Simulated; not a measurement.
# BiNaF6, r2SCAN: a self-consistent calculation at fixed positions

Program: an electronic-structure code (development build), plane waves with its own PAW datasets. The cell is a known structure type with other elements put in, at an estimated volume, with no exact symmetry. It was generated, and needn't be a real material.

## Input

Lengths are in Å, energies in eV and positions fractional. Keys for the starting density, mixing and convergence are left out.

```yaml
crystal:
  lattice:
    - [5.62292123, -0.05922605, 0.03493435]
    - [-2.8627516, 4.82490221, 0.06191182]
    - [0.06647977, -3.11214814, 5.08986143]
  atoms:
    - { symbol: Bi, position: [0.004557, 0.00787, 0.008225] }
    - { symbol: Na, position: [0.485303, 0.006565, 0.498806] }
    - { symbol: F, position: [0.391743, 0.21389, 0.243296] }
    - { symbol: F, position: [0.019812, 0.423259, 0.237637] }
    - { symbol: F, position: [0.812587, 0.835576, 0.240274] }
    - { symbol: F, position: [0.592511, 0.786907, 0.770417] }
    - { symbol: F, position: [0.968532, 0.575142, 0.76815] }
    - { symbol: F, position: [0.188307, 0.153465, 0.760361] }
kpoints:
  mp_grid: { grid: [4, 4, 4], shift: [0.0, 0.0, 0.5] }
magnetization:
  spin_polarized: false
scf:
  occupations: { method: gaussian, width: 0.0624 }
  lower_state_search: "off"
hamiltonian:
  pseudopotentials: { kind: paw }
  xc: r2scan
basis:
  ecutwfc: 500
```

## Result

- Free energy: -18758.8538 eV per cell, -2344.8567 eV per atom (its zero depends on the PAW datasets)
- Energy extrapolated to zero smearing: -18758.8538 eV per cell
- Valence electrons: 66
- k-points at the start of the run: 32
- Spin: not polarised

Electrons near each atom are the smooth valence density's integral over a sphere (radii in Å: Bi 1.40, Na 1.40, F 0.96). The spheres may overlap, only waves up to 11 Å⁻¹ are summed, and the values aren't ionic charges.

| Atom | Electrons |
|---|---|
| Bi 1 | 12.97 |
| Na 2 | 8.11 |
| F 3 | 6.69 |
| F 4 | 6.67 |
| F 5 | 6.69 |
| F 6 | 6.65 |
| F 7 | 6.67 |
| F 8 | 6.70 |

Long-wave Fourier components of the smooth valence density, as the integral over the cell of the density times exp(-iG·r), in electrons:

| h k l | d, Å | Re | Im |
|---|---|---|---|
| 0 0 1 | 5.140 | 6.63 | -0.67 |
| 1 -1 0 | 4.673 | 10.5 | -1.32 |
| 1 0 0 | 4.623 | 10.3 | -1.04 |
| 0 1 -1 | 4.534 | 10.1 | 0.65 |
| 0 1 0 | 4.132 | 15.7 | -0.60 |
| 1 -1 1 | 4.122 | 15.6 | 0.60 |
| 1 0 -1 | 4.028 | 15.4 | 1.64 |
| 1 0 1 | 3.048 | 16.9 | -0.06 |
| 1 -1 -1 | 3.037 | 16.1 | 2.08 |
| 0 1 -2 | 2.956 | 17.0 | 0.15 |
| 2 -1 0 | 2.811 | -0.62 | -0.11 |
| 1 -2 1 | 2.804 | 0.09 | 1.79 |
| 1 1 -1 | 2.752 | -0.55 | -0.73 |
| 0 1 1 | 2.634 | -5.97 | 0.32 |

This state isn't known to be the ground state.
